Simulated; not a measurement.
# GeRhTa, r2SCAN: a self-consistent calculation at fixed positions

Program: an electronic-structure code (development build), plane waves with its own PAW datasets. The cell is a known structure type with other elements put in, at an estimated volume. It was generated, and needn't be a real material.

## Input

Lengths are in Å, energies in eV and positions fractional. Keys for the starting density, mixing and convergence are left out.

```yaml
crystal:
  lattice:
    - [0.0, 2.915892, 2.915892]
    - [2.915892, 0.0, 2.915892]
    - [2.915892, 2.915892, 0.0]
  atoms:
    - { symbol: Ge, position: [0.0, 0.0, 0.0] }
    - { symbol: Rh, position: [0.25, 0.25, 0.25] }
    - { symbol: Ta, position: [0.5, 0.5, 0.5] }
kpoints:
  mp_grid: { grid: [5, 5, 5], shift: [0.0, 0.0, 0.0] }
magnetization:
  spin_polarized: false
scf:
  occupations: { method: fermi_dirac }
  lower_state_search: "off"
hamiltonian:
  pseudopotentials: { kind: paw }
  xc: r2scan
basis:
  ecutwfc: 500
```

## Result

- Free energy: -20664.2518 eV per cell, -6888.0839 eV per atom (its zero depends on the PAW datasets)
- Energy extrapolated to zero smearing: -20664.2518 eV per cell
- Valence electrons: 44
- k-points at the start of the run: 10
- Spin: not polarised

Electrons near each atom are the smooth valence density's integral over a sphere (radii in Å: Ge 1.40, Rh 1.40, Ta 1.40). The spheres may overlap, only waves up to 11 Å⁻¹ are summed, and the values aren't ionic charges.

| Atom | Electrons |
|---|---|
| Ge 1 | 13.42 |
| Rh 2 | 17.09 |
| Ta 3 | 11.40 |

Long-wave Fourier components of the smooth valence density, as the integral over the cell of the density times exp(-iG·r), in electrons:

| h k l | d, Å | Re | Im |
|---|---|---|---|
| 0 1 0 | 3.367 | 2.91 | -11.8 |
| 1 0 0 | 3.367 | 2.91 | -11.8 |
| 1 1 1 | 3.367 | 2.91 | 11.8 |
| 0 0 1 | 3.367 | 2.91 | -11.8 |
| 0 1 1 | 2.916 | 5.37 | 0.00 |
| 1 0 1 | 2.916 | 5.37 | 0.00 |
| 1 1 0 | 2.916 | 5.37 | 0.00 |
| 1 2 1 | 2.062 | 18.0 | 0.00 |
| 2 1 1 | 2.062 | 18.0 | 0.00 |
| 0 1 -1 | 2.062 | 18.0 | 0.00 |
| 1 0 -1 | 2.062 | 18.0 | 0.00 |
| 1 1 2 | 2.062 | 18.0 | 0.00 |
| 1 -1 0 | 2.062 | 18.0 | 0.00 |
| 1 2 2 | 1.758 | 3.95 | -5.18 |

This state isn't known to be the ground state.
